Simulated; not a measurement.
# Cr2Te2, PBE0: a self-consistent calculation at fixed positions

Program: an electronic-structure code (development build), plane waves with its own PAW datasets. The cell is a crystal's, with a point defect. It was generated, and needn't be a real material.

## Input

Lengths are in Å, energies in eV and positions fractional. Keys for the starting density, mixing and convergence are left out.

```yaml
crystal:
  lattice:
    - [3.978168, 0.087399, -0.026225]
    - [-1.913395, 3.419624, 0.074071]
    - [-0.040915, 0.109817, 6.345873]
  atoms:
    - { symbol: Cr, position: [0.048454, 0.911118, 0.979591], spin: 3.0 }
    - { symbol: Te, position: [0.957681, 0.977859, 0.491956] }
    - { symbol: Te, position: [0.352488, 0.698503, 0.27711] }
    - { symbol: Cr, position: [0.671601, 0.297789, 0.685612], spin: 3.0 }
kpoints:
  mp_grid: { grid: [3, 3, 2], shift: [0, 0, 0] }
magnetization:
  spin_polarized: true
scf:
  occupations: { method: fermi_dirac }
  lower_state_search: full
hamiltonian:
  pseudopotentials: { kind: paw }
  xc: pbe0
basis:
  ecutwfc: 420
```

## Result

The hybrid ran on the mesh above. Its free energy and density were then corrected to a 5×5×3 mesh, by adding the change that a PBE run showed between the two meshes.

- Free energy: -20716.2379 eV per cell, -5179.0595 eV per atom (its zero depends on the PAW datasets)
- Valence electrons: 60
- Spin: collinear
- Total spin moment of the cell: about 0.6 μB

Electrons near each atom are the smooth valence density's integral over a sphere (radii in Å: Cr 1.40, Te 1.40). The spheres may overlap, only waves up to 11 Å⁻¹ are summed, and the values aren't ionic charges. The spin moments are the program's own, from other spheres that don't overlap.

| Atom | Electrons | Spin moment, μB |
|---|---|---|
| Cr 1 | 13.03 | 3.86 |
| Te 2 | 14.54 | 0.07 |
| Te 3 | 14.41 | -0.04 |
| Cr 4 | 13.31 | -3.60 |

Long-wave Fourier components of the smooth valence density, as its integral over the cell times exp(-iG·r), in electrons:

| h k l | d, Å | Re | Im |
|---|---|---|---|
| 0 0 1 | 6.343 | -8.66 | -1.19 |
| 1 0 0 | 3.514 | 8.75 | 0.31 |
| 0 1 0 | 3.459 | 12.7 | 7.09 |
| 1 -1 0 | 3.383 | 3.79 | -5.12 |
| 0 0 2 | 3.171 | 3.24 | -0.42 |
| 0 1 1 | 3.083 | 17.0 | 6.79 |
| 1 0 1 | 3.081 | -12.3 | -5.20 |
| 1 0 -1 | 3.067 | 17.3 | -9.67 |
| 1 -1 -1 | 3.022 | -14.5 | -6.50 |
| 0 1 -1 | 2.993 | -16.1 | 4.81 |
| 1 -1 1 | 2.949 | 14.8 | -7.43 |
| 0 1 2 | 2.380 | 8.60 | 7.01 |
| 1 0 2 | 2.361 | 28.6 | 4.29 |
| 1 -1 -2 | 2.348 | 24.5 | -11.4 |

This state isn't known to be the ground state.
